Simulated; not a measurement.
# Rh2NiGa, r2SCAN with spin-orbit coupling: a self-consistent calculation at fixed positions

Program: an electronic-structure code (development build), plane waves with its own PAW datasets. The cell is a known structure type with other elements put in, then strained and with its atoms displaced. It was generated, and needn't be a real material.

## Input

Lengths are in Å, energies in eV and positions fractional. Keys for the starting density, mixing and convergence are left out.

```yaml
crystal:
  lattice:
    - [0.068454, 2.955424, 2.935824]
    - [2.899748, 0.052278, 2.952]
    - [2.864032, 2.935885, 0.087994]
  atoms:
    - { symbol: Rh, position: [0.268771, 0.319633, 0.233755] }
    - { symbol: Rh, position: [0.829084, 0.807232, 0.64312] }
    - { symbol: Ni, position: [0.921666, 0.015431, 0.041348] }
    - { symbol: Ga, position: [0.468417, 0.534164, 0.499572] }
kpoints:
  mp_grid: { grid: [5, 5, 6], shift: [0.0, 0.5, 0.0] }
magnetization:
  noncollinear: true
  spin_orbit: true
scf:
  occupations: { method: fermi_dirac }
hamiltonian:
  pseudopotentials: { kind: paw_fr }
  xc: r2scan
basis:
  ecutwfc: 500
```

## Result

- Free energy: -22446.7344 eV per cell, -5611.6836 eV per atom (its zero depends on the PAW datasets)
- Energy extrapolated to zero smearing: -22446.6592 eV per cell
- Valence electrons: 65
- k-points at the start of the run: 76
- Spin: spinor wavefunctions, with every site's spin moment under 0.01 μB

Electrons near each atom are the smooth valence density's integral over a sphere (radii in Å: Rh 1.40, Ni 1.38, Ga 1.40). The spheres may overlap, only waves up to 11 Å⁻¹ are summed, and the values aren't ionic charges.

| Atom | Electrons |
|---|---|
| Rh 1 | 16.80 |
| Rh 2 | 17.07 |
| Ni 3 | 18.72 |
| Ga 4 | 13.03 |

Long-wave Fourier components of the smooth valence density, as its integral over the cell times exp(-iG·r), in electrons:

| h k l | d, Å | Re | Im |
|---|---|---|---|
| 1 1 1 | 3.416 | 7.57 | 1.07 |
| 0 1 0 | 3.336 | 3.98 | 1.02 |
| 1 0 0 | 3.308 | 7.33 | 3.47 |
| 0 0 1 | 3.280 | -1.84 | -6.11 |
| 1 0 1 | 2.919 | 1.04 | 3.26 |
| 1 1 0 | 2.898 | 5.64 | 18.5 |
| 0 1 1 | 2.846 | 1.63 | -6.31 |
| 2 1 1 | 2.082 | 27.2 | -0.59 |
| 1 2 1 | 2.068 | 28.1 | -10.3 |
| 1 1 2 | 2.049 | 30.3 | -0.52 |
| 0 1 -1 | 2.032 | 26.7 | -9.16 |
| 1 -1 0 | 2.027 | 28.4 | 9.92 |
| 1 0 -1 | 1.995 | 23.4 | 0.97 |
| 2 1 2 | 1.778 | 0.24 | 2.83 |

A later search on this cell and these settings reached a state 16 meV per atom lower, so the state above isn't the ground state.
